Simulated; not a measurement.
# CdIn2Te4, PBE: a self-consistent calculation at fixed positions

Program: an electronic-structure code (development build), plane waves with its own PAW datasets. The cell is a slab in vacuum. It was generated, and needn't be a real material.

## Input

Lengths are in Å, energies in eV and positions fractional. Keys for the starting density, mixing and convergence are left out.

```yaml
crystal:
  lattice:
    - [7.618953, 0.0, 0.0]
    - [-0.028862, 8.859297, 0.0]
    - [0.0, 0.0, 19.15644832]
  atoms:
    - { symbol: Cd, position: [0.206818, 0.688072, 0.52818678] }
    - { symbol: In, position: [0.223053, 0.194405, 0.52588829] }
    - { symbol: In, position: [0.707482, 0.429922, 0.52048027] }
    - { symbol: Te, position: [0.873423, 0.172813, 0.4861694] }
    - { symbol: Te, position: [0.36129, 0.430955, 0.47181322] }
    - { symbol: Te, position: [0.874328, 0.692169, 0.47792562] }
    - { symbol: Te, position: [0.389183, 0.931683, 0.48390912] }
kpoints:
  mp_grid: { grid: [3, 2, 1], shift: [0.5, 0.0, 0.0] }
magnetization:
  spin_polarized: false
scf:
  occupations: { method: fermi_dirac }
hamiltonian:
  pseudopotentials: { kind: paw }
  xc: pbe
basis:
  ecutwfc: 420
```

## Result

- Free energy: -47369.4843 eV per cell, -6767.0692 eV per atom (its zero depends on the PAW datasets)
- Energy extrapolated to zero smearing: -47369.4708 eV per cell
- Valence electrons: 110
- k-points at the start of the run: 4
- Spin: not polarised

Electrons near each atom are the smooth valence density's integral over a sphere (radii in Å: Cd 1.40, In 1.40, Te 1.40). The spheres may overlap, only waves up to 11 Å⁻¹ are summed, and the values aren't ionic charges.

| Atom | Electrons |
|---|---|
| Cd 1 | 18.74 |
| In 2 | 11.49 |
| In 3 | 11.43 |
| Te 4 | 14.09 |
| Te 5 | 14.20 |
| Te 6 | 14.08 |
| Te 7 | 14.08 |

Long-wave Fourier components of the smooth valence density, as its integral over the cell times exp(-iG·r), in electrons:

| h k l | d, Å | Re | Im |
|---|---|---|---|
| 0 0 1 | 19.156 | -107 | -0.85 |
| 0 0 2 | 9.578 | 99.3 | 1.51 |
| 0 1 0 | 8.859 | -12.0 | 1.97 |
| 0 1 1 | 8.041 | 11.2 | -2.65 |
| 0 1 -1 | 8.041 | 11.9 | -1.15 |
| 1 0 0 | 7.619 | 3.89 | -17.7 |
| 1 0 1 | 7.080 | -0.95 | 18.3 |
| 1 0 -1 | 7.080 | -6.70 | 15.9 |
| 0 1 2 | 6.504 | -9.62 | 3.21 |
| 0 1 -2 | 6.504 | -11.0 | 0.20 |
| 0 0 3 | 6.386 | -87.6 | -1.87 |
| 1 0 2 | 5.963 | -1.87 | -17.7 |
| 1 0 -2 | 5.963 | 9.16 | -13.1 |
| 1 -1 0 | 5.786 | -8.20 | -7.79 |

This state isn't known to be the ground state.
